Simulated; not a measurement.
# CeCu5, PBE: a self-consistent calculation at fixed positions

Program: an electronic-structure code (development build), plane waves with its own PAW datasets. The cell matches entry 1524545 of the Crystallography Open Database, at 1.023 times its volume per atom.

## Input

Lengths are in Å, energies in eV and positions fractional. Keys for the starting density, mixing and convergence are left out.

```yaml
crystal:
  lattice:
    - [5.1697797, 0.0, 0.0]
    - [-2.58488985, 4.47716424, 0.0]
    - [0.0, 0.0, 4.15516888]
  atoms:
    - { symbol: Ce, position: [0.0, 0.0, 0.0] }
    - { symbol: Cu, position: [0.3333, 0.6667, 0.0] }
    - { symbol: Cu, position: [0.6666, 0.3333, 0.0] }
    - { symbol: Cu, position: [0.5, 0.0, 0.5] }
    - { symbol: Cu, position: [0.5, 0.5, 0.5] }
    - { symbol: Cu, position: [0.0, 0.5, 0.5] }
kpoints:
  mp_grid: { grid: [4, 4, 4], shift: [0.0, 0.0, 0.0] }
magnetization:
  spin_polarized: true
scf:
  occupations: { method: fermi_dirac }
hamiltonian:
  pseudopotentials: { kind: paw }
  xc: pbe
basis:
  ecutwfc: 420
```

## Result

- Free energy: -39702.2491 eV per cell, -6617.0415 eV per atom (its zero depends on the PAW datasets)
- Energy extrapolated to zero smearing: -39702.0968 eV per cell
- Valence electrons: 107
- k-points at the start of the run: 21
- Spin: collinear
- Total spin moment of the cell: about 1.0 μB

Electrons near each atom are the smooth valence density's integral over a sphere (radii in Å: Ce 1.40, Cu 1.40). The spheres may overlap, only waves up to 11 Å⁻¹ are summed, and the values aren't ionic charges. The spin moments are the program's own, from other spheres that don't overlap.

| Atom | Electrons | Spin moment, μB |
|---|---|---|
| Ce 1 | 9.28 | 0.78 |
| Cu 2 | 18.64 | 0.01 |
| Cu 3 | 18.64 | 0.01 |
| Cu 4 | 18.66 | 0.01 |
| Cu 5 | 18.66 | 0.01 |
| Cu 6 | 18.66 | 0.01 |

Long-wave Fourier components of the smooth valence density, as its integral over the cell times exp(-iG·r), in electrons:

| h k l | d, Å | Re | Im |
|---|---|---|---|
| 0 1 0 | 4.477 | -25.9 | 0.00 |
| 1 0 0 | 4.477 | -25.9 | -0.01 |
| 1 -1 0 | 4.477 | -25.9 | -0.01 |
| 0 0 1 | 4.155 | -9.34 | 0.00 |
| 0 1 1 | 3.046 | 4.69 | 0.00 |
| 0 1 -1 | 3.046 | 4.69 | 0.00 |
| 1 0 1 | 3.046 | 4.68 | 0.00 |
| 1 0 -1 | 3.046 | 4.68 | 0.00 |
| 1 -1 1 | 3.046 | 4.68 | 0.00 |
| 1 -1 -1 | 3.046 | 4.68 | 0.00 |
| 1 1 0 | 2.585 | 16.8 | 0.01 |
| 1 -2 0 | 2.585 | 16.8 | 0.01 |
| 2 -1 0 | 2.585 | 16.8 | 0.02 |
| 0 2 0 | 2.239 | 27.0 | 0.00 |

This state isn't known to be the ground state. An open f shell has many self-consistent states, and a run often ends in a higher one.
